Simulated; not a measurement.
# Ta3Ge6, a composed functional: a self-consistent calculation at fixed positions

Program: an electronic-structure code (development build), plane waves with its own PAW datasets. The cell is a known structure type with other elements put in, at an estimated volume. It was generated, and needn't be a real material.

## Input

Lengths are in Å, energies in eV and positions fractional. Keys for the starting density, mixing and convergence are left out.

```yaml
crystal:
  lattice:
    - [4.914201, 0.0, 0.0]
    - [-2.4571, 4.255824, 0.0]
    - [0.0, 0.0, 6.748949]
  atoms:
    - { symbol: Ta, position: [0.5, 0.0, 0.0] }
    - { symbol: Ta, position: [0.5, 0.5, 0.66667] }
    - { symbol: Ta, position: [0.0, 0.5, 0.33333] }
    - { symbol: Ge, position: [0.15897, 0.31794, 0.0] }
    - { symbol: Ge, position: [0.84103, 0.15897, 0.66667] }
    - { symbol: Ge, position: [0.68206, 0.84103, 0.33333] }
    - { symbol: Ge, position: [0.84103, 0.68206, 0.0] }
    - { symbol: Ge, position: [0.15897, 0.84103, 0.66667] }
    - { symbol: Ge, position: [0.31794, 0.15897, 0.33333] }
kpoints:
  mp_grid: { grid: [4, 4, 3], shift: [0.0, 0.0, 0.0] }
magnetization:
  spin_polarized: false
scf:
  occupations: { method: fermi_dirac, width: 0.0109 }
  lower_state_search: "off"
hamiltonian:
  pseudopotentials: { kind: paw }
  xc: { exchange: slater, correlation: pbe }
basis:
  ecutwfc: 420
```

## Result

- Free energy: -53879.9160 eV per cell, -5986.6573 eV per atom (its zero depends on the PAW datasets)
- Energy extrapolated to zero smearing: -53879.9140 eV per cell
- Valence electrons: 123
- k-points at the start of the run: 8
- Spin: not polarised

Electrons near each atom are the smooth valence density's integral over a sphere (radii in Å: Ta 1.40, Ge 1.40). The spheres may overlap, only waves up to 11 Å⁻¹ are summed, and the values aren't ionic charges.

| Atom | Electrons |
|---|---|
| Ta 1 | 11.30 |
| Ta 2 | 11.30 |
| Ta 3 | 11.30 |
| Ge 4 | 13.25 |
| Ge 5 | 13.25 |
| Ge 6 | 13.25 |
| Ge 7 | 13.25 |
| Ge 8 | 13.25 |
| Ge 9 | 13.25 |

Long-wave Fourier components of the smooth valence density, as the integral over the cell of the density times exp(-iG·r), in electrons:

| h k l | d, Å | Re | Im |
|---|---|---|---|
| 0 1 0 | 4.256 | 6.16 | 0.00 |
| 1 0 0 | 4.256 | 6.16 | 0.00 |
| 1 -1 0 | 4.256 | 6.16 | 0.00 |
| 1 -1 1 | 3.600 | 2.19 | -3.80 |
| 1 -1 -1 | 3.600 | 2.19 | 3.80 |
| 0 1 1 | 3.600 | -4.39 | 0.00 |
| 0 1 -1 | 3.600 | -4.39 | 0.00 |
| 1 0 1 | 3.600 | 2.19 | 3.80 |
| 1 0 -1 | 3.600 | 2.19 | -3.80 |
| 1 -1 2 | 2.644 | 3.01 | 5.21 |
| 1 -1 -2 | 2.644 | 3.01 | -5.21 |
| 0 1 2 | 2.644 | -6.02 | 0.00 |
| 0 1 -2 | 2.644 | -6.02 | 0.00 |
| 1 0 2 | 2.644 | 3.01 | -5.21 |

This state isn't known to be the ground state.
